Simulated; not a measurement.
# FeF2, r2SCAN: a self-consistent calculation at fixed positions

Program: an electronic-structure code (development build), plane waves with its own PAW datasets. The cell is a known structure type with other elements put in, then strained and with its atoms displaced. It was generated, and needn't be a real material.

## Input

Lengths are in Å, energies in eV and positions fractional. Keys for the starting density, mixing and convergence are left out.

```yaml
crystal:
  lattice:
    - [-0.032527, 2.504974, 2.529117]
    - [2.44366, -0.029733, 2.526322]
    - [2.4366, 2.495119, -0.022672]
  atoms:
    - { symbol: Fe, position: [0.971448, 0.011905, 0.026061] }
    - { symbol: F, position: [0.264569, 0.218332, 0.290805] }
    - { symbol: F, position: [0.746629, 0.782778, 0.731389] }
kpoints:
  mp_grid: { grid: [6, 6, 6], shift: [0.5, 0.5, 0.0] }
magnetization:
  spin_polarized: false
scf:
  occupations: { method: fermi_dirac }
  lower_state_search: "off"
hamiltonian:
  pseudopotentials: { kind: paw }
  xc: r2scan
basis:
  ecutwfc: 500
```

## Result

- Free energy: -6103.1446 eV per cell, -2034.3815 eV per atom (its zero depends on the PAW datasets)
- Energy extrapolated to zero smearing: -6103.0929 eV per cell
- Valence electrons: 30
- k-points at the start of the run: 108
- Spin: not polarised

Electrons near each atom are the smooth valence density's integral over a sphere (radii in Å: Fe 1.40, F 0.96). The spheres may overlap, only waves up to 11 Å⁻¹ are summed, and the values aren't ionic charges.

| Atom | Electrons |
|---|---|
| Fe 1 | 15.31 |
| F 2 | 6.75 |
| F 3 | 6.75 |

Long-wave Fourier components of the smooth valence density, as the integral over the cell of the density times exp(-iG·r), in electrons:

| h k l | d, Å | Re | Im |
|---|---|---|---|
| 1 0 0 | 2.908 | 10.4 | 2.01 |
| 0 1 0 | 2.903 | 13.2 | -0.84 |
| 0 0 1 | 2.892 | 8.98 | -1.68 |
| 1 1 1 | 2.857 | 11.5 | -0.70 |
| 1 1 0 | 2.539 | 0.44 | 1.47 |
| 1 0 1 | 2.515 | 0.73 | 1.17 |
| 0 1 1 | 2.456 | 0.15 | -1.69 |
| 0 1 -1 | 1.794 | 13.9 | 1.09 |
| 2 1 1 | 1.780 | 14.4 | -0.07 |
| 1 0 -1 | 1.774 | 14.0 | 2.80 |
| 1 -1 0 | 1.771 | 13.8 | 1.65 |
| 1 2 1 | 1.756 | 13.9 | -1.73 |
| 1 1 2 | 1.743 | 13.7 | -2.81 |
| 1 1 -1 | 1.530 | 7.78 | 1.71 |

This state isn't known to be the ground state. Spin polarisation was switched off, and a magnetic state may lie much lower.
